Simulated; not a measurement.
# Ga2LiRh, PBE: a self-consistent calculation at fixed positions

Program: an electronic-structure code (development build), plane waves with its own PAW datasets. The cell is a known structure type with other elements put in, then strained and with its atoms displaced. It was generated, and needn't be a real material.

## Input

Lengths are in Å, energies in eV and positions fractional. Keys for the starting density, mixing and convergence are left out.

```yaml
crystal:
  lattice:
    - [0.192301, 2.913197, 2.897295]
    - [3.014178, 0.061654, 3.027942]
    - [3.043072, 3.072737, 0.032761]
  atoms:
    - { symbol: Ga, position: [0.28748, 0.20269, 0.238174] }
    - { symbol: Ga, position: [0.741655, 0.75411, 0.759757] }
    - { symbol: Li, position: [0.429131, 0.52113, 0.549056] }
    - { symbol: Rh, position: [0.051639, 0.923633, 0.066681] }
kpoints:
  mp_grid: { grid: [6, 5, 5], shift: [0.5, 0.0, 0.5] }
magnetization:
  spin_polarized: false
scf:
  occupations: { method: fermi_dirac }
  lower_state_search: "off"
hamiltonian:
  pseudopotentials: { kind: paw }
  xc: pbe
basis:
  ecutwfc: 420
```

## Result

- Free energy: -14174.6230 eV per cell, -3543.6558 eV per atom (its zero depends on the PAW datasets)
- Energy extrapolated to zero smearing: -14174.6001 eV per cell
- Valence electrons: 46
- k-points at the start of the run: 75
- Spin: not polarised

Electrons near each atom are the smooth valence density's integral over a sphere (radii in Å: Ga 1.40, Li 1.40, Rh 1.40). The spheres may overlap, only waves up to 11 Å⁻¹ are summed, and the values aren't ionic charges.

| Atom | Electrons |
|---|---|
| Ga 1 | 12.40 |
| Ga 2 | 12.54 |
| Li 3 | 3.49 |
| Rh 4 | 16.72 |

Long-wave Fourier components of the smooth valence density, as its integral over the cell times exp(-iG·r), in electrons:

| h k l | d, Å | Re | Im |
|---|---|---|---|
| 1 1 1 | 3.511 | 7.93 | -3.29 |
| 0 0 1 | 3.458 | 10.3 | -4.27 |
| 0 1 0 | 3.414 | 11.6 | 6.23 |
| 1 0 0 | 3.216 | 6.31 | -4.30 |
| 1 0 1 | 2.954 | -8.26 | -5.43 |
| 1 1 0 | 2.941 | -5.70 | 1.43 |
| 0 1 1 | 2.923 | -5.07 | -2.65 |
| 1 1 2 | 2.162 | 21.7 | -4.30 |
| 1 2 1 | 2.135 | 22.5 | 3.96 |
| 0 1 -1 | 2.123 | 20.3 | 7.77 |
| 2 1 1 | 2.048 | 21.0 | -3.72 |
| 1 0 -1 | 2.016 | 21.2 | 0.30 |
| 1 -1 0 | 2.003 | 18.7 | -6.92 |
| 1 2 2 | 1.827 | 8.22 | 0.23 |

This state isn't known to be the ground state.
